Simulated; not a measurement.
# Pb2Cs2Cd6, PBEsol: a self-consistent calculation at fixed positions

Program: an electronic-structure code (development build), plane waves with its own PAW datasets. The cell is a known structure type with other elements put in, then strained and with its atoms displaced. It was generated, and needn't be a real material.

## Input

Lengths are in Å, energies in eV and positions fractional. Keys for the starting density, mixing and convergence are left out.

```yaml
crystal:
  lattice:
    - [5.230863, 0.015639, -0.008684]
    - [0.042206, 14.699685, -0.151859]
    - [-0.197261, -0.051686, 4.827932]
  atoms:
    - { symbol: Pb, position: [0.023777, 0.003562, 0.523373] }
    - { symbol: Pb, position: [0.994141, 0.50141, 0.488419] }
    - { symbol: Cs, position: [0.372164, 0.25166, 0.514849] }
    - { symbol: Cs, position: [0.661967, 0.750302, 0.509661] }
    - { symbol: Cd, position: [0.027543, 0.147762, 0.024095] }
    - { symbol: Cd, position: [0.001335, 0.650142, 0.995273] }
    - { symbol: Cd, position: [0.989779, 0.851019, 0.975741] }
    - { symbol: Cd, position: [0.997976, 0.358053, 0.006527] }
    - { symbol: Cd, position: [0.519593, 0.001119, 0.50215] }
    - { symbol: Cd, position: [0.494039, 0.493758, 0.519696] }
kpoints:
  mp_grid: { grid: [4, 2, 4], shift: [0.5, 0.5, 0.5] }
magnetization:
  spin_polarized: false
scf:
  occupations: { method: fermi_dirac, width: 0.0262 }
  lower_state_search: "off"
hamiltonian:
  pseudopotentials: { kind: paw }
  xc: pbesol
basis:
  ecutwfc: 420
```

## Result

- Free energy: -83782.3897 eV per cell, -8378.2390 eV per atom (its zero depends on the PAW datasets)
- Energy extrapolated to zero smearing: -83782.3848 eV per cell
- Valence electrons: 166
- k-points at the start of the run: 16
- Spin: not polarised

Electrons near each atom are the smooth valence density's integral over a sphere (radii in Å: Pb 1.40, Cs 1.40, Cd 1.40). The spheres may overlap, only waves up to 11 Å⁻¹ are summed, and the values aren't ionic charges.

| Atom | Electrons |
|---|---|
| Pb 1 | 12.15 |
| Pb 2 | 12.15 |
| Cs 3 | 6.70 |
| Cs 4 | 6.71 |
| Cd 5 | 18.66 |
| Cd 6 | 18.67 |
| Cd 7 | 18.68 |
| Cd 8 | 18.65 |
| Cd 9 | 18.77 |
| Cd 10 | 18.77 |

Long-wave Fourier components of the smooth valence density, as its integral over the cell times exp(-iG·r), in electrons:

| h k l | d, Å | Re | Im |
|---|---|---|---|
| 0 1 0 | 14.697 | -0.52 | -0.39 |
| 0 2 0 | 7.348 | 26.9 | 1.02 |
| 1 0 0 | 5.226 | 49.6 | -0.78 |
| 1 1 0 | 4.932 | -12.6 | 1.97 |
| 1 -1 0 | 4.916 | 11.5 | -2.79 |
| 0 3 0 | 4.899 | -0.39 | -5.56 |
| 0 0 1 | 4.827 | 1.25 | 3.77 |
| 0 1 -1 | 4.614 | 4.06 | 0.91 |
| 0 1 1 | 4.558 | -5.25 | 2.07 |
| 1 2 0 | 4.269 | -27.8 | -1.13 |
| 1 -2 0 | 4.249 | -20.0 | 1.26 |
| 0 2 -1 | 4.074 | -55.0 | -2.27 |
| 0 2 1 | 3.996 | -61.8 | 1.92 |
| 0 4 0 | 3.674 | 5.23 | 2.90 |

This state isn't known to be the ground state.
